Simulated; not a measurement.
# In4Ag2, a composed functional: a self-consistent calculation at fixed positions

Program: an electronic-structure code (development build), plane waves with its own PAW datasets. The cell is strained, with displaced atoms. It was generated, and needn't be a real material.

## Input

Lengths are in Å, energies in eV and positions fractional. Keys for the starting density, mixing and convergence are left out.

```yaml
crystal:
  lattice:
    - [-3.386316, 3.444706, 2.78336]
    - [3.388893, -3.478973, 2.828471]
    - [3.365604, 3.458261, -2.825315]
  atoms:
    - { symbol: In, position: [0.627096, 0.153687, 0.82316] }
    - { symbol: In, position: [0.109217, 0.296245, 0.481722] }
    - { symbol: In, position: [0.350903, 0.810613, 0.193095] }
    - { symbol: In, position: [0.823095, 0.639327, 0.475174] }
    - { symbol: Ag, position: [0.26155, 0.263026, 0.979618] }
    - { symbol: Ag, position: [0.763159, 0.753753, 0.025246] }
kpoints:
  mp_grid: { grid: [3, 3, 2], shift: [0, 0, 0] }
magnetization:
  spin_polarized: false
scf:
  occupations: { method: fermi_dirac, width: 0.0148 }
hamiltonian:
  pseudopotentials: { kind: paw }
  xc: { exchange: pbesol, correlation: pbesol, exx: { coeff: 0.296 } }
basis:
  ecutwfc: 420
```

## Result

The hybrid ran on the mesh above. Its free energy and density were then corrected to a 4×4×4 mesh, by adding the change that a PBEsol run showed between the two meshes.

- Free energy: -37309.8858 eV per cell, -6218.3143 eV per atom (its zero depends on the PAW datasets)
- Valence electrons: 90
- k-points at the start of the run: 10
- Spin: not polarised

Electrons near each atom are the smooth valence density's integral over a sphere (radii in Å: In 1.40, Ag 1.40). The spheres may overlap, only waves up to 11 Å⁻¹ are summed, and the values aren't ionic charges.

| Atom | Electrons |
|---|---|
| In 1 | 11.43 |
| In 2 | 11.45 |
| In 3 | 11.44 |
| In 4 | 11.43 |
| Ag 5 | 18.26 |
| Ag 6 | 18.25 |

Long-wave Fourier components of the smooth valence density, as its integral over the cell times exp(-iG·r), in electrons:

| h k l | d, Å | Re | Im |
|---|---|---|---|
| 1 -1 0 | 4.842 | 20.1 | 0.14 |
| 0 0 1 | 4.813 | 19.5 | -3.65 |
| 0 1 -1 | 4.380 | -8.41 | -1.17 |
| 1 0 0 | 4.328 | -0.55 | 1.66 |
| 0 1 0 | 4.318 | -0.76 | -0.77 |
| 1 0 -1 | 4.314 | -8.06 | 0.34 |
| 1 -1 1 | 3.451 | 17.0 | -1.81 |
| 1 -1 -1 | 3.377 | 11.4 | 0.46 |
| 1 1 -1 | 2.806 | 3.69 | 9.86 |
| 1 -2 1 | 2.713 | 19.2 | -3.00 |
| 0 1 -2 | 2.702 | -26.1 | -2.25 |
| 2 -1 0 | 2.688 | 24.4 | 3.10 |
| 1 -2 0 | 2.680 | -18.4 | 3.12 |
| 1 0 1 | 2.679 | -17.2 | -3.36 |

This state isn't known to be the ground state.
